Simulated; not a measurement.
# Sn4Li2Ho2, PBE +U: a self-consistent calculation at fixed positions

Program: an electronic-structure code (development build), plane waves with its own PAW datasets. The cell is a known structure type with other elements put in, at an estimated volume. It was generated, and needn't be a real material.

## Input

Lengths are in Å, energies in eV and positions fractional. Keys for the starting density, mixing and convergence are left out.

```yaml
crystal:
  lattice:
    - [3.4855841, 6.9711682, 3.4855841]
    - [3.4855841, 0.0, 3.4855841]
    - [-3.4855841, 0.0, 3.4855841]
  atoms:
    - { symbol: Sn, position: [0.25, 0.25, 0.0] }
    - { symbol: Sn, position: [0.75, 0.25, 0.5] }
    - { symbol: Sn, position: [0.25, 0.75, 0.5] }
    - { symbol: Sn, position: [0.75, 0.75, 0.0] }
    - { symbol: Li, position: [0.0, 0.5, 0.5] }
    - { symbol: Li, position: [0.5, 0.5, 0.0] }
    - { symbol: Ho, position: [0.0, 0.0, 0.0] }
    - { symbol: Ho, position: [0.5, 0.0, 0.5] }
kpoints:
  mp_grid: { grid: [3, 5, 4], shift: [0.5, 0.5, 0.0] }
magnetization:
  spin_polarized: true
scf:
  occupations: { method: gaussian, width: 0.191 }
hamiltonian:
  pseudopotentials: { kind: paw }
  xc: pbe
  hubbard:
    projectors: all-electron-ortho-atomic
    sites: [{ species: Ho, l: f, u_eff: 3.19 }]
basis:
  ecutwfc: 420
```

## Result

- Free energy: -47146.8215 eV per cell, -5893.3527 eV per atom (its zero depends on the PAW datasets)
- Energy extrapolated to zero smearing: -47146.7818 eV per cell
- Valence electrons: 104
- k-points at the start of the run: 31 (the crystal's symmetry wasn't imposed)
- Spin: collinear
- Total spin moment of the cell: about 6.6 μB

Electrons near each atom are the smooth valence density's integral over a sphere (radii in Å: Sn 1.40, Li 1.40, Ho 1.40). The spheres may overlap, only waves up to 11 Å⁻¹ are summed, and the values aren't ionic charges. The spin moments are the program's own, from other spheres that don't overlap.

| Atom | Electrons | Spin moment, μB |
|---|---|---|
| Sn 1 | 12.35 | -0.01 |
| Sn 2 | 12.35 | -0.01 |
| Sn 3 | 12.35 | -0.01 |
| Sn 4 | 12.35 | -0.01 |
| Li 5 | 2.72 | -0.01 |
| Li 6 | 2.72 | -0.01 |
| Ho 7 | 19.14 | 3.32 |
| Ho 8 | 19.14 | 3.32 |

Long-wave Fourier components of the smooth valence density, as the integral over the cell of the density times exp(-iG·r), in electrons:

| h k l | d, Å | Re | Im |
|---|---|---|---|
| 0 1 0 | 4.025 | 27.7 | 0.00 |
| 1 0 1 | 4.025 | 27.7 | 0.00 |
| 1 0 -1 | 4.025 | 27.7 | 0.00 |
| 2 1 0 | 4.025 | 27.7 | 0.00 |
| 1 1 1 | 3.486 | -2.96 | 0.00 |
| 1 1 -1 | 3.486 | -2.96 | 0.00 |
| 2 0 0 | 3.486 | -2.99 | 0.00 |
| 0 0 2 | 2.465 | 53.4 | 0.00 |
| 1 -1 1 | 2.465 | 53.4 | 0.00 |
| 1 -1 -1 | 2.465 | 53.4 | 0.00 |
| 2 2 0 | 2.465 | 53.4 | 0.00 |
| 3 1 1 | 2.465 | 53.4 | 0.00 |
| 3 1 -1 | 2.465 | 53.4 | 0.00 |
| 0 1 2 | 2.102 | 16.9 | 0.00 |

This state isn't known to be the ground state. An open f shell has many self-consistent states, and a run often ends in a higher one.
